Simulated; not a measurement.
# Si4Pt4Th2, PBE: a self-consistent calculation at fixed positions

Program: an electronic-structure code (development build), plane waves with its own PAW datasets. The cell is strained, with displaced atoms. It was generated, and needn't be a real material.

## Input

Lengths are in Å, energies in eV and positions fractional. Keys for the starting density, mixing and convergence are left out.

```yaml
crystal:
  lattice:
    - [-2.049141, 1.976841, 4.72017]
    - [4.418403, -0.029122, 0.151881]
    - [1.990897, 6.302096, -4.907092]
  atoms:
    - { symbol: Si, position: [0.022574, 0.400298, 0.292491] }
    - { symbol: Si, position: [0.557006, 0.387925, 0.813827] }
    - { symbol: Si, position: [0.520251, 0.67644, 0.184856] }
    - { symbol: Si, position: [0.951284, 0.712152, 0.704756] }
    - { symbol: Pt, position: [0.161149, 0.297508, 0.592777] }
    - { symbol: Pt, position: [0.622191, 0.198717, 0.144929] }
    - { symbol: Pt, position: [0.369298, 0.713041, 0.900083] }
    - { symbol: Pt, position: [0.873097, 0.674315, 0.390909] }
    - { symbol: Th, position: [0.959576, 0.964438, 0.001674] }
    - { symbol: Th, position: [0.495868, 0.023869, 0.485431] }
kpoints:
  mp_grid: { grid: [4, 5, 3], shift: [0.0, 0.5, 0.0] }
magnetization:
  spin_polarized: false
scf:
  occupations: { method: fermi_dirac, width: 0.1148 }
  lower_state_search: "off"
hamiltonian:
  pseudopotentials: { kind: paw }
  xc: pbe
basis:
  ecutwfc: 420
```

## Result

- Free energy: -79107.9206 eV per cell, -7910.7921 eV per atom (its zero depends on the PAW datasets)
- Energy extrapolated to zero smearing: -79107.8112 eV per cell
- Valence electrons: 112
- k-points at the start of the run: 31
- Spin: not polarised

Electrons near each atom are the smooth valence density's integral over a sphere (radii in Å: Si 1.40, Pt 1.40, Th 1.40). The spheres may overlap, only waves up to 11 Å⁻¹ are summed, and the values aren't ionic charges.

| Atom | Electrons |
|---|---|
| Si 1 | 4.71 |
| Si 2 | 3.81 |
| Si 3 | 4.82 |
| Si 4 | 3.73 |
| Pt 5 | 17.35 |
| Pt 6 | 17.66 |
| Pt 7 | 17.43 |
| Pt 8 | 17.68 |
| Th 9 | 8.61 |
| Th 10 | 8.57 |

Long-wave Fourier components of the smooth valence density, as its integral over the cell times exp(-iG·r), in electrons:

| h k l | d, Å | Re | Im |
|---|---|---|---|
| 0 0 1 | 7.729 | -2.24 | -5.72 |
| 1 0 0 | 4.977 | -2.76 | 0.84 |
| 1 0 -1 | 4.830 | -43.6 | 1.39 |
| 0 1 0 | 4.122 | -1.32 | 1.24 |
| 1 -1 -1 | 3.910 | 7.87 | -1.00 |
| 0 0 2 | 3.865 | 14.3 | 1.46 |
| 0 1 1 | 3.828 | 4.29 | 2.88 |
| 1 -1 0 | 3.772 | -5.27 | 0.91 |
| 1 0 1 | 3.743 | 6.56 | 2.39 |
| 1 0 -2 | 3.562 | 4.55 | -9.15 |
| 0 1 -1 | 3.472 | 10.2 | 9.06 |
| 1 -1 -2 | 3.261 | -0.90 | 6.54 |
| 1 -1 1 | 3.034 | -28.4 | 13.5 |
| 0 1 2 | 3.000 | -31.6 | -4.29 |

This state isn't known to be the ground state.
